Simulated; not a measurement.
# O6NiMoSr2F, PBE: a self-consistent calculation at fixed positions

Program: an electronic-structure code (development build), plane waves with its own PAW datasets. The cell is a crystal's, with a point defect. It was generated, and needn't be a real material.

## Input

Lengths are in Å, energies in eV and positions fractional. Keys for the starting density, mixing and convergence are left out.

```yaml
crystal:
  lattice:
    - [-0.084793, 5.880341, -0.02941]
    - [5.749161, -0.084793, 0.03989]
    - [2.803807, 2.918695, -4.066447]
  atoms:
    - { symbol: O, position: [0.246298, 0.234332, 0.509543] }
    - { symbol: O, position: [0.781982, 0.768741, 0.482053] }
    - { symbol: Ni, position: [0.507463, 0.503455, 0.993559] }
    - { symbol: Mo, position: [0.005533, 0.013559, 0.99213] }
    - { symbol: Sr, position: [0.743937, 0.239926, 0.515027] }
    - { symbol: Sr, position: [0.232689, 0.7373, 0.502046] }
    - { symbol: O, position: [0.230167, 0.297564, 0.986493] }
    - { symbol: O, position: [0.291538, 0.791828, 0.990888] }
    - { symbol: O, position: [0.80303, 0.738583, 0.972219] }
    - { symbol: O, position: [0.745068, 0.222202, 0.9958] }
    - { symbol: F, position: [0.552551, 0.550901, 0.227694] }
kpoints:
  mp_grid: { grid: [4, 4, 5], shift: [0.5, 0.0, 0.5] }
magnetization:
  spin_polarized: false
scf:
  occupations: { method: fermi_dirac }
  lower_state_search: "off"
hamiltonian:
  pseudopotentials: { kind: paw }
  xc: pbe
basis:
  ecutwfc: 420
```

## Result

- Free energy: -22093.7081 eV per cell, -2008.5189 eV per atom (its zero depends on the PAW datasets)
- Energy extrapolated to zero smearing: -22093.5931 eV per cell
- Valence electrons: 95
- k-points at the start of the run: 40
- Spin: not polarised

Electrons near each atom are the smooth valence density's integral over a sphere (radii in Å: O 0.95, Ni 1.38, Mo 1.40, Sr 1.40, F 0.96). The spheres may overlap, only waves up to 11 Å⁻¹ are summed, and the values aren't ionic charges.

| Atom | Electrons |
|---|---|
| O 1 | 5.69 |
| O 2 | 5.64 |
| Ni 3 | 18.74 |
| Mo 4 | 13.09 |
| Sr 5 | 7.99 |
| Sr 6 | 8.02 |
| O 7 | 5.63 |
| O 8 | 5.61 |
| O 9 | 6.04 |
| O 10 | 5.65 |
| F 11 | 7.22 |

Long-wave Fourier components of the smooth valence density, as its integral over the cell times exp(-iG·r), in electrons:

| h k l | d, Å | Re | Im |
|---|---|---|---|
| 1 0 1 | 4.788 | -4.89 | 6.20 |
| 1 0 0 | 4.744 | -8.51 | 1.98 |
| 0 1 0 | 4.726 | -9.67 | 1.37 |
| 0 1 1 | 4.665 | -4.03 | 5.13 |
| 1 -1 0 | 4.170 | 27.8 | 0.10 |
| 0 0 1 | 4.071 | 23.4 | -2.54 |
| 1 1 1 | 4.051 | 19.4 | -8.38 |
| 2 0 1 | 2.939 | 19.4 | -3.64 |
| 1 -1 1 | 2.938 | 20.7 | -2.71 |
| 1 -1 -1 | 2.889 | 20.3 | 5.69 |
| 1 1 0 | 2.876 | 24.3 | -2.09 |
| 0 2 1 | 2.873 | 19.5 | -3.32 |
| 1 1 2 | 2.868 | 15.3 | 1.60 |
| 2 -1 1 | 2.530 | 0.15 | 5.53 |

This state isn't known to be the ground state.
